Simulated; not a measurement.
# Be3F6, r2SCAN: a self-consistent calculation at fixed positions

Program: an electronic-structure code (development build), plane waves with its own PAW datasets. The cell is disordered. It was generated, and needn't be a real material.

## Input

Lengths are in Å, energies in eV and positions fractional. Keys for the starting density, mixing and convergence are left out.

```yaml
crystal:
  lattice:
    - [4.540369, 1.13297, -0.167502]
    - [0.811358, 5.277587, 0.250684]
    - [-0.532797, 0.400066, 5.622603]
  atoms:
    - { symbol: Be, position: [0.843061, 0.18659, 0.689114] }
    - { symbol: Be, position: [0.355637, 0.075304, 0.425864] }
    - { symbol: Be, position: [0.565179, 0.902796, 0.987256] }
    - { symbol: F, position: [0.302017, 0.393289, 0.800139] }
    - { symbol: F, position: [0.800844, 0.161628, 0.239908] }
    - { symbol: F, position: [0.003672, 0.429681, 0.076427] }
    - { symbol: F, position: [0.131421, 0.780938, 0.073819] }
    - { symbol: F, position: [0.821551, 0.669678, 0.654446] }
    - { symbol: F, position: [0.205285, 0.656193, 0.458633] }
kpoints:
  mp_grid: { grid: [4, 4, 3], shift: [0.0, 0.5, 0.0] }
magnetization:
  spin_polarized: false
scf:
  occupations: { method: fermi_dirac }
  lower_state_search: "off"
hamiltonian:
  pseudopotentials: { kind: paw }
  xc: r2scan
basis:
  ecutwfc: 500
```

## Result

- Free energy: -5122.6357 eV per cell, -569.1817 eV per atom (its zero depends on the PAW datasets)
- Energy extrapolated to zero smearing: -5122.5732 eV per cell
- Valence electrons: 48
- k-points at the start of the run: 24
- Spin: not polarised

Electrons near each atom are the smooth valence density's integral over a sphere (radii in Å: Be 1.31, F 0.96). The spheres may overlap, only waves up to 11 Å⁻¹ are summed, and the values aren't ionic charges.

| Atom | Electrons |
|---|---|
| Be 1 | 0.68 |
| Be 2 | 0.71 |
| Be 3 | 0.69 |
| F 4 | 6.50 |
| F 5 | 6.55 |
| F 6 | 6.55 |
| F 7 | 6.52 |
| F 8 | 6.55 |
| F 9 | 6.51 |

Long-wave Fourier components of the smooth valence density, as its integral over the cell times exp(-iG·r), in electrons:

| h k l | d, Å | Re | Im |
|---|---|---|---|
| 0 0 1 | 5.558 | 3.82 | -2.05 |
| 0 1 0 | 4.873 | -11.3 | 4.48 |
| 1 0 0 | 4.266 | 14.3 | -4.81 |
| 1 1 0 | 4.132 | 0.93 | 12.0 |
| 0 1 1 | 3.988 | -3.27 | -13.1 |
| 1 0 -1 | 3.685 | 2.61 | 3.71 |
| 0 1 -1 | 3.408 | 2.68 | 1.02 |
| 1 1 -1 | 3.354 | 1.11 | 11.0 |
| 1 1 1 | 3.279 | -3.09 | -14.1 |
| 1 0 1 | 3.147 | 7.56 | -8.69 |
| 0 0 2 | 2.779 | -0.43 | -8.22 |
| 1 -1 0 | 2.716 | -8.52 | 2.21 |
| 1 -1 -1 | 2.648 | -6.80 | -14.0 |
| 1 2 0 | 2.614 | 6.96 | -1.29 |

This state isn't known to be the ground state.
